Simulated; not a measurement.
# Hg3SeS2, a composed functional: a self-consistent calculation at fixed positions

Program: an electronic-structure code (development build), plane waves with its own PAW datasets. The cell is a crystal's, with a point defect. It was generated, and needn't be a real material.

## Input

Lengths are in Å, energies in eV and positions fractional. Keys for the starting density, mixing and convergence are left out.

```yaml
crystal:
  lattice:
    - [4.175331, -0.003411, -0.032343]
    - [-2.09062, 3.611932, 0.011935]
    - [-0.074097, -0.011207, 9.546655]
  atoms:
    - { symbol: Hg, position: [0.690316, 0.034603, 0.683841] }
    - { symbol: Hg, position: [0.055569, 0.743717, 0.330455] }
    - { symbol: Hg, position: [0.298815, 0.315452, 0.995758] }
    - { symbol: Se, position: [0.516087, 0.011291, 0.206251] }
    - { symbol: S, position: [0.943877, 0.454245, 0.813822] }
    - { symbol: S, position: [0.515437, 0.511899, 0.477117] }
kpoints:
  mp_grid: { grid: [5, 5, 2], shift: [0.0, 0.0, 0.5] }
magnetization:
  spin_polarized: false
scf:
  occupations: { method: fermi_dirac }
  lower_state_search: "off"
hamiltonian:
  pseudopotentials: { kind: paw }
  xc: { exchange: b88, correlation: lda }
total_charge: 1
basis:
  ecutwfc: 420
```

## Result

- Free energy: -49218.6909 eV per cell, -8203.1151 eV per atom (its zero depends on the PAW datasets)
- Energy extrapolated to zero smearing: -49218.6258 eV per cell
- Valence electrons: 87
- k-points at the start of the run: 25
- Spin: not polarised

Electrons near each atom are the smooth valence density's integral over a sphere (radii in Å: Hg 1.40, Se 1.40, S 1.32). The spheres may overlap, only waves up to 11 Å⁻¹ are summed, and the values aren't ionic charges.

| Atom | Electrons |
|---|---|
| Hg 1 | 18.86 |
| Hg 2 | 18.97 |
| Hg 3 | 18.43 |
| Se 4 | 15.48 |
| S 5 | 5.85 |
| S 6 | 5.16 |

Long-wave Fourier components of the smooth valence density, as its integral over the cell times exp(-iG·r), in electrons:

| h k l | d, Å | Re | Im |
|---|---|---|---|
| 0 0 1 | 9.546 | 2.94 | -9.15 |
| 0 0 2 | 4.773 | -13.7 | -0.07 |
| 1 -1 0 | 3.617 | -11.2 | 0.18 |
| 1 0 0 | 3.612 | -8.32 | -2.52 |
| 0 1 0 | 3.610 | 13.0 | -3.53 |
| 1 -1 -1 | 3.396 | 32.6 | -2.74 |
| 1 0 -1 | 3.394 | 7.96 | -13.9 |
| 0 1 -1 | 3.379 | -20.5 | -17.6 |
| 0 1 1 | 3.374 | 9.50 | -19.7 |
| 1 -1 1 | 3.369 | -9.21 | 8.84 |
| 1 0 1 | 3.362 | -22.4 | -16.9 |
| 0 0 3 | 3.182 | 24.8 | 2.99 |
| 1 0 -2 | 2.901 | -14.0 | -37.4 |
| 1 -1 -2 | 2.900 | 15.1 | -5.99 |

This state isn't known to be the ground state.
